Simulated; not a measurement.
# Rh, LDA with spin-orbit coupling: a self-consistent calculation at fixed positions

Program: an electronic-structure code (development build), plane waves with its own PAW datasets. The cell is a known structure type with other elements put in, then strained and with its atoms displaced. It was generated, and needn't be a real material.

## Input

Lengths are in Å, energies in eV and positions fractional. Keys for the starting density, mixing and convergence are left out.

```yaml
crystal:
  lattice:
    - [0.100958, 1.855812, 1.899019]
    - [1.921099, 0.062663, 1.937314]
    - [1.924929, 1.897937, 0.058833]
  atoms:
    - { symbol: Rh, position: [0.060753, 0.019289, 0.984777] }
kpoints:
  mp_grid: { grid: [8, 8, 8], shift: [0.0, 0.0, 0.5] }
magnetization:
  noncollinear: true
  spin_orbit: true
scf:
  occupations: { method: gaussian, width: 0.0212 }
hamiltonian:
  pseudopotentials: { kind: paw_fr }
  xc: lda
basis:
  ecutwfc: 420
```

## Result

- Free energy: -6280.3238 eV per cell, -6280.3238 eV per atom (its zero depends on the PAW datasets)
- Energy extrapolated to zero smearing: -6280.3236 eV per cell
- Valence electrons: 17
- k-points at the start of the run: 256
- Spin: spinor wavefunctions, with every site's spin moment under 0.01 μB

Electrons near each atom are the smooth valence density's integral over a sphere (radii in Å: Rh 1.40). The spheres may overlap, only waves up to 11 Å⁻¹ are summed, and the values aren't ionic charges.

| Atom | Electrons |
|---|---|
| Rh 1 | 16.62 |

Long-wave Fourier components of the smooth valence density, as its integral over the cell times exp(-iG·r), in electrons:

| h k l | d, Å | Re | Im |
|---|---|---|---|
| 1 1 1 | 2.243 | 7.15 | -3.09 |
| 0 0 1 | 2.153 | 7.33 | 0.70 |
| 0 1 0 | 2.144 | 7.28 | -0.89 |
| 1 0 0 | 2.087 | 6.55 | -2.63 |
| 1 1 0 | 1.887 | 5.28 | -2.90 |
| 0 1 1 | 1.869 | 5.93 | -0.15 |
| 1 0 1 | 1.843 | 5.56 | -1.64 |
| 1 2 1 | 1.363 | 2.52 | -1.47 |
| 1 1 2 | 1.351 | 2.69 | -0.87 |
| 2 1 1 | 1.324 | 1.88 | -1.89 |
| 0 1 -1 | 1.313 | 2.53 | -0.56 |
| 1 0 -1 | 1.295 | 2.21 | -1.14 |
| 1 -1 0 | 1.277 | 2.29 | -0.61 |
| 1 2 2 | 1.162 | 1.51 | -0.70 |

This state isn't known to be the ground state.
